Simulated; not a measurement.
# Zn2PdAs2O8, r2SCAN: a self-consistent calculation at fixed positions

Program: an electronic-structure code (development build), plane waves with its own PAW datasets. The cell is a known structure type with other elements put in, then strained and with its atoms displaced. It was generated, and needn't be a real material.

## Input

Lengths are in Å, energies in eV and positions fractional. Keys for the starting density, mixing and convergence are left out.

```yaml
crystal:
  lattice:
    - [5.118327, 0.040005, 0.02835]
    - [0.526403, 6.751651, -0.044739]
    - [-2.027912, -1.814, 4.627775]
  atoms:
    - { symbol: Zn, position: [0.222524, 0.136264, 0.699193] }
    - { symbol: Zn, position: [0.762893, 0.820635, 0.240375] }
    - { symbol: Pd, position: [0.453233, 0.501018, 0.505895] }
    - { symbol: As, position: [0.903202, 0.249179, 0.098146] }
    - { symbol: As, position: [0.115986, 0.766423, 0.913096] }
    - { symbol: O, position: [0.163121, 0.327028, 0.115518] }
    - { symbol: O, position: [0.85411, 0.650107, 0.908011] }
    - { symbol: O, position: [0.895467, 0.116582, 0.345549] }
    - { symbol: O, position: [0.051817, 0.888504, 0.618403] }
    - { symbol: O, position: [0.666188, 0.138023, 0.774193] }
    - { symbol: O, position: [0.331352, 0.849221, 0.232302] }
    - { symbol: O, position: [0.745531, 0.528006, 0.296864] }
    - { symbol: O, position: [0.272961, 0.472702, 0.701787] }
kpoints:
  mp_grid: { grid: [4, 3, 4], shift: [0.0, 0.5, 0.5] }
magnetization:
  spin_polarized: false
scf:
  occupations: { method: methfessel_paxton, width: 0.0549 }
  lower_state_search: "off"
hamiltonian:
  pseudopotentials: { kind: paw }
  xc: r2scan
basis:
  ecutwfc: 500
```

## Result

- Free energy: -27903.0257 eV per cell, -2146.3866 eV per atom (its zero depends on the PAW datasets)
- Energy extrapolated to zero smearing: -27903.0258 eV per cell
- Valence electrons: 120
- k-points at the start of the run: 24
- Spin: not polarised

Electrons near each atom are the smooth valence density's integral over a sphere (radii in Å: Zn 1.40, Pd 1.40, As 1.40, O 0.95). The spheres may overlap, only waves up to 11 Å⁻¹ are summed, and the values aren't ionic charges.

| Atom | Electrons |
|---|---|
| Zn 1 | 11.74 |
| Zn 2 | 11.79 |
| Pd 3 | 17.80 |
| As 4 | 17.12 |
| As 5 | 16.33 |
| O 6 | 6.25 |
| O 7 | 5.91 |
| O 8 | 5.72 |
| O 9 | 5.73 |
| O 10 | 5.81 |
| O 11 | 5.89 |
| O 12 | 5.60 |
| O 13 | 5.78 |

Long-wave Fourier components of the smooth valence density, as its integral over the cell times exp(-iG·r), in electrons:

| h k l | d, Å | Re | Im |
|---|---|---|---|
| 0 1 0 | 6.274 | -4.66 | 1.35 |
| 1 0 0 | 4.734 | 16.6 | -3.87 |
| 0 0 1 | 4.626 | 2.57 | -2.19 |
| 0 1 -1 | 4.624 | 5.81 | 0.84 |
| 1 0 -1 | 4.174 | 0.20 | 7.63 |
| 1 1 -1 | 4.026 | 5.87 | -6.75 |
| 1 -1 0 | 3.899 | 16.9 | 2.88 |
| 1 1 0 | 3.670 | 16.0 | 1.20 |
| 0 1 1 | 3.203 | 8.78 | 3.90 |
| 0 2 -1 | 3.200 | -53.3 | -4.08 |
| 0 2 0 | 3.137 | -10.9 | -0.92 |
| 1 -1 -1 | 3.102 | -41.4 | -2.64 |
| 1 2 -1 | 2.926 | 8.69 | 5.70 |
| 1 -1 1 | 2.874 | -5.76 | -2.12 |

This state isn't known to be the ground state.
